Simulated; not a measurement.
# Cd2Na2O6, PBE: a self-consistent calculation at fixed positions

Program: an electronic-structure code (development build), plane waves with its own PAW datasets. The cell is a known structure type with other elements put in, at an estimated volume. It was generated, and needn't be a real material.

## Input

Lengths are in Å, energies in eV and positions fractional. Keys for the starting density, mixing and convergence are left out.

```yaml
crystal:
  lattice:
    - [2.905041, 5.031677, 0.0]
    - [-2.905041, 5.031677, 0.0]
    - [-2.905041, 1.677222, 5.326038]
  atoms:
    - { symbol: Cd, position: [0.35412, 0.29176, 0.06236] }
    - { symbol: Cd, position: [0.64588, 0.70824, 0.93764] }
    - { symbol: Na, position: [0.14523, 0.70954, 0.43569] }
    - { symbol: Na, position: [0.85477, 0.29046, 0.56431] }
    - { symbol: O, position: [0.55162, 0.17986, 0.75906] }
    - { symbol: O, position: [0.26852, 0.79256, 0.75906] }
    - { symbol: O, position: [0.93892, 0.50946, 0.75906] }
    - { symbol: O, position: [0.44838, 0.82014, 0.24094] }
    - { symbol: O, position: [0.73148, 0.20744, 0.24094] }
    - { symbol: O, position: [0.06108, 0.49054, 0.24094] }
kpoints:
  mp_grid: { grid: [4, 4, 4], shift: [0.0, 0.0, 0.5] }
magnetization:
  spin_polarized: false
scf:
  occupations: { method: fermi_dirac, width: 0.0428 }
  lower_state_search: "off"
hamiltonian:
  pseudopotentials: { kind: paw }
  xc: pbe
basis:
  ecutwfc: 420
```

## Result

- Free energy: -22873.0087 eV per cell, -2287.3009 eV per atom (its zero depends on the PAW datasets)
- Energy extrapolated to zero smearing: -22872.9369 eV per cell
- Valence electrons: 94
- k-points at the start of the run: 12
- Spin: not polarised

Electrons near each atom are the smooth valence density's integral over a sphere (radii in Å: Cd 1.40, Na 1.40, O 0.95). The spheres may overlap, only waves up to 11 Å⁻¹ are summed, and the values aren't ionic charges.

| Atom | Electrons |
|---|---|
| Cd 1 | 18.70 |
| Cd 2 | 18.70 |
| Na 3 | 8.39 |
| Na 4 | 8.39 |
| O 5 | 5.37 |
| O 6 | 5.37 |
| O 7 | 5.37 |
| O 8 | 5.37 |
| O 9 | 5.37 |
| O 10 | 5.37 |

Long-wave Fourier components of the smooth valence density, as its integral over the cell times exp(-iG·r), in electrons:

| h k l | d, Å | Re | Im |
|---|---|---|---|
| 0 0 1 | 5.326 | 19.0 | 0.00 |
| 1 0 0 | 4.799 | -12.2 | 0.00 |
| 1 1 0 | 4.799 | -12.2 | 0.00 |
| 0 1 1 | 4.799 | -12.2 | 0.00 |
| 0 1 0 | 4.258 | -15.2 | 0.00 |
| 1 0 -1 | 4.258 | -15.2 | 0.00 |
| 1 1 1 | 4.258 | -15.2 | 0.00 |
| 1 1 -1 | 3.128 | -32.9 | 0.00 |
| 0 1 2 | 3.128 | -32.9 | 0.00 |
| 1 0 1 | 3.128 | -32.9 | 0.00 |
| 1 2 1 | 2.905 | 26.9 | 0.00 |
| 1 -1 -1 | 2.905 | 26.9 | 0.00 |
| 2 1 0 | 2.905 | 26.9 | 0.00 |
| 0 1 -1 | 2.698 | 2.16 | 0.00 |

This state isn't known to be the ground state.
